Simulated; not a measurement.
# Mn4O8H4, PBE: a self-consistent calculation at fixed positions

Program: an electronic-structure code (development build), plane waves with its own PAW datasets. The cell is a slab in vacuum. It was generated, and needn't be a real material.

## Input

Lengths are in Å, energies in eV and positions fractional. Keys for the starting density, mixing and convergence are left out.

```yaml
crystal:
  lattice:
    - [10.556218, 0.0, 0.0]
    - [-0.032685, 2.986212, 0.0]
    - [0.0, 0.0, 15.518099]
  atoms:
    - { symbol: Mn, position: [0.142153, 0.235572, 0.029056] }
    - { symbol: Mn, position: [0.35742, 0.667388, 0.167676] }
    - { symbol: Mn, position: [0.637292, 0.150069, 0.197271] }
    - { symbol: Mn, position: [0.855337, 0.717442, 0.054963] }
    - { symbol: O, position: [0.812563, 0.192809, 0.126224] }
    - { symbol: O, position: [0.686415, 0.622675, 0.26566] }
    - { symbol: O, position: [0.315664, 0.209764, 0.100286] }
    - { symbol: O, position: [0.186483, 0.635973, 0.241685] }
    - { symbol: O, position: [0.926414, 0.119658, 0.268933] }
    - { symbol: O, position: [0.569329, 0.681738, 0.126784] }
    - { symbol: O, position: [0.426198, 0.142805, 0.237439] }
    - { symbol: O, position: [0.070822, 0.709671, 0.097915] }
    - { symbol: H, position: [0.889013, 0.144355, 0.213842] }
    - { symbol: H, position: [0.603091, 0.713504, 0.072049] }
    - { symbol: H, position: [0.397831, 0.243487, 0.012506] }
    - { symbol: H, position: [0.103378, 0.670916, 0.153387] }
kpoints:
  mp_grid: { grid: [2, 6, 1], shift: [0.5, 0.5, 0.0] }
magnetization:
  spin_polarized: false
scf:
  occupations: { method: fermi_dirac }
  lower_state_search: "off"
hamiltonian:
  pseudopotentials: { kind: paw }
  xc: pbe
basis:
  ecutwfc: 420
```

## Result

- Free energy: -20179.3447 eV per cell, -1261.2090 eV per atom (its zero depends on the PAW datasets)
- Energy extrapolated to zero smearing: -20178.9034 eV per cell
- Valence electrons: 112
- k-points at the start of the run: 6
- Spin: not polarised

Electrons near each atom are the smooth valence density's integral over a sphere (radii in Å: Mn 1.40, O 0.95, H 0.66). The spheres may overlap, only waves up to 11 Å⁻¹ are summed, and the values aren't ionic charges.

| Atom | Electrons |
|---|---|
| Mn 1 | 14.35 |
| Mn 2 | 15.23 |
| Mn 3 | 15.08 |
| Mn 4 | 14.47 |
| O 5 | 5.61 |
| O 6 | 5.47 |
| O 7 | 5.64 |
| O 8 | 5.25 |
| O 9 | 5.52 |
| O 10 | 5.92 |
| O 11 | 5.49 |
| O 12 | 5.84 |
| H 13 | 1.16 |
| H 14 | 1.17 |
| H 15 | 0.46 |
| H 16 | 1.14 |

Long-wave Fourier components of the smooth valence density, as its integral over the cell times exp(-iG·r), in electrons:

| h k l | d, Å | Re | Im |
|---|---|---|---|
| 0 0 1 | 15.518 | 60.2 | -75.8 |
| 1 0 0 | 10.556 | -0.52 | -0.19 |
| 1 0 1 | 8.728 | 11.9 | 6.60 |
| 1 0 -1 | 8.728 | 4.73 | -16.1 |
| 0 0 2 | 7.759 | -13.3 | -57.6 |
| 1 0 2 | 6.252 | 22.9 | -1.50 |
| 1 0 -2 | 6.252 | 26.4 | -12.9 |
| 2 0 0 | 5.278 | -11.5 | 0.28 |
| 0 0 3 | 5.173 | -15.9 | -8.11 |
| 2 0 1 | 4.997 | -6.11 | 7.78 |
| 2 0 -1 | 4.997 | -8.68 | -5.97 |
| 1 0 3 | 4.645 | 23.6 | -16.4 |
| 1 0 -3 | 4.645 | 30.2 | 13.8 |
| 2 0 2 | 4.364 | 4.08 | 6.82 |

This state isn't known to be the ground state.
